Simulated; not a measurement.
# Bi4, a composed functional: a self-consistent calculation at fixed positions

Program: an electronic-structure code (development build), plane waves with its own PAW datasets. The cell is a known structure type with other elements put in, at an estimated volume. It was generated, and needn't be a real material.

## Input

Lengths are in Å, energies in eV and positions fractional. Keys for the starting density, mixing and convergence are left out.

```yaml
crystal:
  lattice:
    - [-4.200082, 0.0, 0.0]
    - [0.0, -5.143662, 0.0]
    - [2.100041, 0.0, 6.328891]
  atoms:
    - { symbol: Bi, position: [0.11, 0.94, 0.22] }
    - { symbol: Bi, position: [0.61, 0.56, 0.22] }
    - { symbol: Bi, position: [0.89, 0.06, 0.78] }
    - { symbol: Bi, position: [0.39, 0.44, 0.78] }
kpoints:
  mp_grid: { grid: [5, 4, 3], shift: [0.0, 0.5, 0.5] }
magnetization:
  spin_polarized: false
scf:
  occupations: { method: fermi_dirac, width: 0.0792 }
  lower_state_search: "off"
hamiltonian:
  pseudopotentials: { kind: paw }
  xc: { exchange: r2scan, correlation: pbesol }
basis:
  ecutwfc: 500
```

## Result

- Free energy: -49702.4937 eV per cell, -12425.6234 eV per atom (its zero depends on the PAW datasets)
- Energy extrapolated to zero smearing: -49702.4890 eV per cell
- Valence electrons: 60
- k-points at the start of the run: 16
- Spin: not polarised

Electrons near each atom are the smooth valence density's integral over a sphere (radii in Å: Bi 1.40). The spheres may overlap, only waves up to 11 Å⁻¹ are summed, and the values aren't ionic charges.

| Atom | Electrons |
|---|---|
| Bi 1 | 12.95 |
| Bi 2 | 12.95 |
| Bi 3 | 12.95 |
| Bi 4 | 12.95 |

Long-wave Fourier components of the smooth valence density, as its integral over the cell times exp(-iG·r), in electrons:

| h k l | d, Å | Re | Im |
|---|---|---|---|
| 0 0 1 | 6.329 | 9.48 | 0.00 |
| 0 1 1 | 3.992 | 14.7 | 0.00 |
| 0 1 -1 | 3.992 | -14.7 | 0.00 |
| 0 0 2 | 3.164 | -31.0 | 0.00 |
| 1 1 0 | 3.151 | 23.9 | 0.00 |
| 1 1 -1 | 3.151 | 23.9 | 0.00 |
| 1 -1 0 | 3.151 | 23.9 | 0.00 |
| 1 -1 -1 | 3.151 | 23.9 | 0.00 |
| 0 1 2 | 2.695 | 3.90 | 0.00 |
| 0 1 -2 | 2.695 | -3.90 | 0.00 |
| 1 1 1 | 2.576 | -11.8 | 0.00 |
| 1 1 -2 | 2.576 | -11.8 | 0.00 |
| 1 -1 1 | 2.576 | -11.8 | 0.00 |
| 1 -1 -2 | 2.576 | -11.8 | 0.00 |

This state isn't known to be the ground state.
